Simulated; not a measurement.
# NbGa3, a composed functional: a self-consistent calculation at fixed positions

Program: an electronic-structure code (development build), plane waves with its own PAW datasets. The cell is a crystal's, with a point defect. It was generated, and needn't be a real material.

## Input

Lengths are in Å, energies in eV and positions fractional. Keys for the starting density, mixing and convergence are left out.

```yaml
crystal:
  lattice:
    - [-0.043478, 3.678907, -0.00385]
    - [3.783355, -0.043478, 0.080595]
    - [1.777539, 1.822128, -4.405642]
  atoms:
    - { symbol: Nb, position: [0.989216, 0.97934, 0.043297] }
    - { symbol: Ga, position: [0.675222, 0.227741, 0.49652] }
    - { symbol: Ga, position: [0.253958, 0.784243, 0.509991] }
    - { symbol: Ga, position: [0.487365, 0.486198, 0.969043] }
kpoints:
  mp_grid: { grid: [5, 5, 4], shift: [0.0, 0.5, 0.0] }
magnetization:
  spin_polarized: false
scf:
  occupations: { method: fermi_dirac }
  lower_state_search: "off"
hamiltonian:
  pseudopotentials: { kind: paw }
  xc:
    exchange: { pbe: { weight: 1.0, kappa: 0.983, mu: 0.1647 } }
    correlation: { pbe: { weight: 1.0, beta: 0.0883 } }
basis:
  ecutwfc: 420
```

## Result

- Free energy: -15774.7023 eV per cell, -3943.6756 eV per atom (its zero depends on the PAW datasets)
- Energy extrapolated to zero smearing: -15774.6873 eV per cell
- Valence electrons: 52
- k-points at the start of the run: 51
- Spin: not polarised

Electrons near each atom are the smooth valence density's integral over a sphere (radii in Å: Nb 1.40, Ga 1.40). The spheres may overlap, only waves up to 11 Å⁻¹ are summed, and the values aren't ionic charges.

| Atom | Electrons |
|---|---|
| Nb 1 | 11.51 |
| Ga 2 | 12.37 |
| Ga 3 | 12.38 |
| Ga 4 | 12.36 |

Long-wave Fourier components of the smooth valence density, as its integral over the cell times exp(-iG·r), in electrons:

| h k l | d, Å | Re | Im |
|---|---|---|---|
| 0 0 1 | 4.441 | -1.84 | -0.06 |
| 0 1 0 | 3.532 | 1.66 | 0.05 |
| 0 1 1 | 3.427 | -5.85 | -3.58 |
| 1 0 1 | 3.400 | 3.69 | -3.10 |
| 1 0 0 | 3.397 | -6.55 | -1.32 |
| 1 -1 0 | 2.667 | -1.99 | -4.78 |
| 1 1 1 | 2.606 | -1.23 | 0.07 |
| 0 1 -1 | 2.380 | -5.43 | 2.79 |
| 1 -1 1 | 2.318 | 27.0 | 3.53 |
| 1 0 2 | 2.308 | -7.69 | -6.53 |
| 1 0 -1 | 2.305 | -0.19 | 3.20 |
| 0 1 2 | 2.285 | 1.36 | -5.67 |
| 1 1 0 | 2.276 | 25.6 | 4.71 |
| 1 -1 -1 | 2.256 | 26.4 | 3.61 |

This state isn't known to be the ground state.
